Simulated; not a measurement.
# TbYb2As4, r2SCAN: a self-consistent calculation at fixed positions

Program: an electronic-structure code (development build), plane waves with its own PAW datasets. The cell is a crystal's, with a point defect. It was generated, and needn't be a real material.

## Input

Lengths are in Å, energies in eV and positions fractional. Keys for the starting density, mixing and convergence are left out.

```yaml
crystal:
  lattice:
    - [4.143142, 0.00828, -0.028271]
    - [0.00828, 4.167931, -0.017345]
    - [-0.071694, -0.043984, 10.623511]
  atoms:
    - { symbol: Tb, position: [0.255302, 0.730341, 0.493105] }
    - { symbol: Yb, position: [0.246474, 0.249247, 0.246726] }
    - { symbol: Yb, position: [0.737348, 0.750873, 0.765899] }
    - { symbol: As, position: [0.751894, 0.244222, 0.003198] }
    - { symbol: As, position: [0.264503, 0.73524, 0.003427] }
    - { symbol: As, position: [0.757059, 0.772901, 0.335779] }
    - { symbol: As, position: [0.225401, 0.227069, 0.660614] }
kpoints:
  mp_grid: { grid: [4, 4, 2], shift: [0.5, 0.0, 0.5] }
magnetization:
  spin_polarized: false
scf:
  occupations: { method: gaussian, width: 0.2114 }
  lower_state_search: standard
hamiltonian:
  pseudopotentials: { kind: paw }
  xc: r2scan
basis:
  ecutwfc: 500
```

## Result

- Free energy: -57027.5091 eV per cell, -8146.7870 eV per atom (its zero depends on the PAW datasets)
- Energy extrapolated to zero smearing: -57027.4082 eV per cell
- Valence electrons: 127
- k-points at the start of the run: 16
- Spin: not polarised

Electrons near each atom are the smooth valence density's integral over a sphere (radii in Å: Tb 1.40, Yb 1.40, As 1.40). The spheres may overlap, only waves up to 11 Å⁻¹ are summed, and the values aren't ionic charges.

| Atom | Electrons |
|---|---|
| Tb 1 | 16.98 |
| Yb 2 | 21.94 |
| Yb 3 | 21.91 |
| As 4 | 13.80 |
| As 5 | 13.80 |
| As 6 | 14.29 |
| As 7 | 14.22 |

Long-wave Fourier components of the smooth valence density, as its integral over the cell times exp(-iG·r), in electrons:

| h k l | d, Å | Re | Im |
|---|---|---|---|
| 0 0 1 | 10.623 | -1.52 | -1.66 |
| 0 0 2 | 5.311 | -11.3 | 3.26 |
| 0 1 0 | 4.168 | 1.29 | 14.0 |
| 1 0 0 | 4.143 | -0.09 | -14.0 |
| 0 1 -1 | 3.891 | 15.9 | -12.0 |
| 1 0 -1 | 3.877 | 15.9 | 16.1 |
| 0 1 1 | 3.869 | -17.4 | -11.8 |
| 1 0 1 | 3.842 | -19.5 | 14.4 |
| 0 0 3 | 3.541 | 25.0 | -1.52 |
| 0 1 -2 | 3.292 | 20.6 | 12.2 |
| 1 0 -2 | 3.288 | 21.0 | -10.9 |
| 0 1 2 | 3.266 | -27.8 | 11.8 |
| 1 0 2 | 3.245 | -23.2 | -13.5 |
| 1 1 0 | 2.944 | -20.4 | -1.41 |

This state isn't known to be the ground state.
